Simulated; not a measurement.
# Nb4Ir4Ge4, PBEsol: a self-consistent calculation at fixed positions

Program: an electronic-structure code (development build), plane waves with its own PAW datasets. The cell is strained, with displaced atoms. It was generated, and needn't be a real material.

## Input

Lengths are in Å, energies in eV and positions fractional. Keys for the starting density, mixing and convergence are left out.

```yaml
crystal:
  lattice:
    - [6.288855, -0.025856, -0.006271]
    - [-0.01559, 3.822738, -0.002958]
    - [-0.0072, -0.005632, 7.310385]
  atoms:
    - { symbol: Nb, position: [0.97214, 0.243767, 0.675673] }
    - { symbol: Nb, position: [0.533615, 0.755557, 0.187222] }
    - { symbol: Nb, position: [0.474695, 0.25391, 0.816354] }
    - { symbol: Nb, position: [0.02388, 0.742932, 0.320038] }
    - { symbol: Ir, position: [0.356443, 0.235649, 0.442075] }
    - { symbol: Ir, position: [0.143513, 0.74821, 0.935983] }
    - { symbol: Ir, position: [0.859952, 0.255656, 0.066903] }
    - { symbol: Ir, position: [0.645215, 0.736832, 0.561783] }
    - { symbol: Ge, position: [0.733005, 0.254416, 0.368002] }
    - { symbol: Ge, position: [0.759059, 0.747608, 0.87239] }
    - { symbol: Ge, position: [0.236656, 0.251975, 0.121722] }
    - { symbol: Ge, position: [0.264498, 0.751706, 0.63245] }
kpoints:
  mp_grid: { grid: [3, 5, 3], shift: [0.5, 0.5, 0.0] }
magnetization:
  spin_polarized: false
scf:
  occupations: { method: fermi_dirac }
  lower_state_search: "off"
hamiltonian:
  pseudopotentials: { kind: paw }
  xc: pbesol
basis:
  ecutwfc: 420
```

## Result

- Free energy: -82198.2099 eV per cell, -6849.8508 eV per atom (its zero depends on the PAW datasets)
- Energy extrapolated to zero smearing: -82198.1382 eV per cell
- Valence electrons: 176
- k-points at the start of the run: 23
- Spin: not polarised

Electrons near each atom are the smooth valence density's integral over a sphere (radii in Å: Nb 1.40, Ir 1.40, Ge 1.40). The spheres may overlap, only waves up to 11 Å⁻¹ are summed, and the values aren't ionic charges.

| Atom | Electrons |
|---|---|
| Nb 1 | 11.43 |
| Nb 2 | 11.47 |
| Nb 3 | 11.49 |
| Nb 4 | 11.42 |
| Ir 5 | 16.42 |
| Ir 6 | 16.44 |
| Ir 7 | 16.44 |
| Ir 8 | 16.45 |
| Ge 9 | 14.02 |
| Ge 10 | 13.87 |
| Ge 11 | 13.88 |
| Ge 12 | 13.96 |

Long-wave Fourier components of the smooth valence density, as the integral over the cell of the density times exp(-iG·r), in electrons:

| h k l | d, Å | Re | Im |
|---|---|---|---|
| 0 0 1 | 7.310 | -0.53 | 0.22 |
| 1 0 0 | 6.289 | -0.24 | 0.73 |
| 1 0 -1 | 4.772 | 16.1 | 0.09 |
| 1 0 1 | 4.763 | 19.7 | -1.13 |
| 0 1 0 | 3.823 | -0.93 | 0.01 |
| 0 0 2 | 3.655 | 9.94 | -0.72 |
| 0 1 -1 | 3.390 | 18.4 | 0.13 |
| 0 1 1 | 3.385 | -19.6 | -0.21 |
| 1 -1 0 | 3.278 | 0.05 | -1.81 |
| 1 1 0 | 3.255 | -1.04 | -2.01 |
| 1 0 -2 | 3.163 | 13.4 | -0.56 |
| 1 0 2 | 3.157 | -11.9 | -2.62 |
| 2 0 0 | 3.144 | -21.9 | -1.05 |
| 1 -1 1 | 2.992 | -0.12 | 2.90 |

This state isn't known to be the ground state.
